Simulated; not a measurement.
# F8Cs2As2, a composed functional: a self-consistent calculation at fixed positions

Program: an electronic-structure code (development build), plane waves with its own PAW datasets. The cell is a slab in vacuum. It was generated, and needn't be a real material.

## Input

Lengths are in Å, energies in eV and positions fractional. Keys for the starting density, mixing and convergence are left out.

```yaml
crystal:
  lattice:
    - [4.990782, 0.0, 0.0]
    - [0.044348, 8.661913, 0.0]
    - [0.0, 0.0, 14.970724]
  atoms:
    - { symbol: F, position: [0.931644, 0.466629, 0.359984] }
    - { symbol: F, position: [0.465063, 0.087412, 0.330243] }
    - { symbol: Cs, position: [0.752624, 0.681523, 0.166161] }
    - { symbol: Cs, position: [0.277775, 0.139711, 0.104491] }
    - { symbol: F, position: [0.328094, 0.650944, 0.338276] }
    - { symbol: F, position: [0.82826, 0.910397, 0.350354] }
    - { symbol: As, position: [0.282251, 0.470531, 0.3681] }
    - { symbol: As, position: [0.769153, 0.079924, 0.334367] }
    - { symbol: F, position: [0.285564, 0.790328, 0.074477] }
    - { symbol: F, position: [0.80769, 0.020726, 0.20953] }
    - { symbol: F, position: [0.290231, 0.43723, 0.24117] }
    - { symbol: F, position: [0.785607, 0.377609, 0.04663] }
kpoints:
  mp_grid: { grid: [4, 2, 1], shift: [0.0, 0.0, 0.0] }
magnetization:
  spin_polarized: false
scf:
  occupations: { method: fermi_dirac }
  lower_state_search: "off"
hamiltonian:
  pseudopotentials: { kind: paw }
  xc: { exchange: { slater: 0.48, rpw86: 0.52 }, correlation: pbe }
basis:
  ecutwfc: 420
```

## Result

- Free energy: -27212.4385 eV per cell, -2267.7032 eV per atom (its zero depends on the PAW datasets)
- Energy extrapolated to zero smearing: -27212.3538 eV per cell
- Valence electrons: 104
- k-points at the start of the run: 6
- Spin: not polarised

Electrons near each atom are the smooth valence density's integral over a sphere (radii in Å: F 0.96, Cs 1.40, As 1.40). The spheres may overlap, only waves up to 11 Å⁻¹ are summed, and the values aren't ionic charges.

| Atom | Electrons |
|---|---|
| F 1 | 6.71 |
| F 2 | 6.96 |
| Cs 3 | 6.66 |
| Cs 4 | 6.65 |
| F 5 | 6.79 |
| F 6 | 6.97 |
| As 7 | 15.33 |
| As 8 | 17.28 |
| F 9 | 6.59 |
| F 10 | 6.65 |
| F 11 | 6.63 |
| F 12 | 6.55 |

Long-wave Fourier components of the smooth valence density, as the integral over the cell of the density times exp(-iG·r), in electrons:

| h k l | d, Å | Re | Im |
|---|---|---|---|
| 0 0 1 | 14.971 | -6.18 | -77.6 |
| 0 1 0 | 8.662 | -1.94 | -5.48 |
| 0 1 1 | 7.497 | -0.25 | 1.18 |
| 0 1 -1 | 7.497 | 6.93 | 3.95 |
| 0 0 2 | 7.485 | -22.2 | 23.3 |
| 0 1 2 | 5.664 | -0.43 | -4.35 |
| 0 1 -2 | 5.664 | -12.8 | 6.43 |
| 1 0 0 | 4.991 | -1.54 | 1.31 |
| 0 0 3 | 4.990 | 38.4 | -19.1 |
| 1 0 1 | 4.735 | 2.09 | 2.26 |
| 1 0 -1 | 4.735 | -2.40 | -1.13 |
| 1 1 0 | 4.334 | 4.19 | 25.2 |
| 0 2 0 | 4.331 | 27.0 | -5.23 |
| 0 1 3 | 4.324 | -1.16 | -1.04 |

This state isn't known to be the ground state.
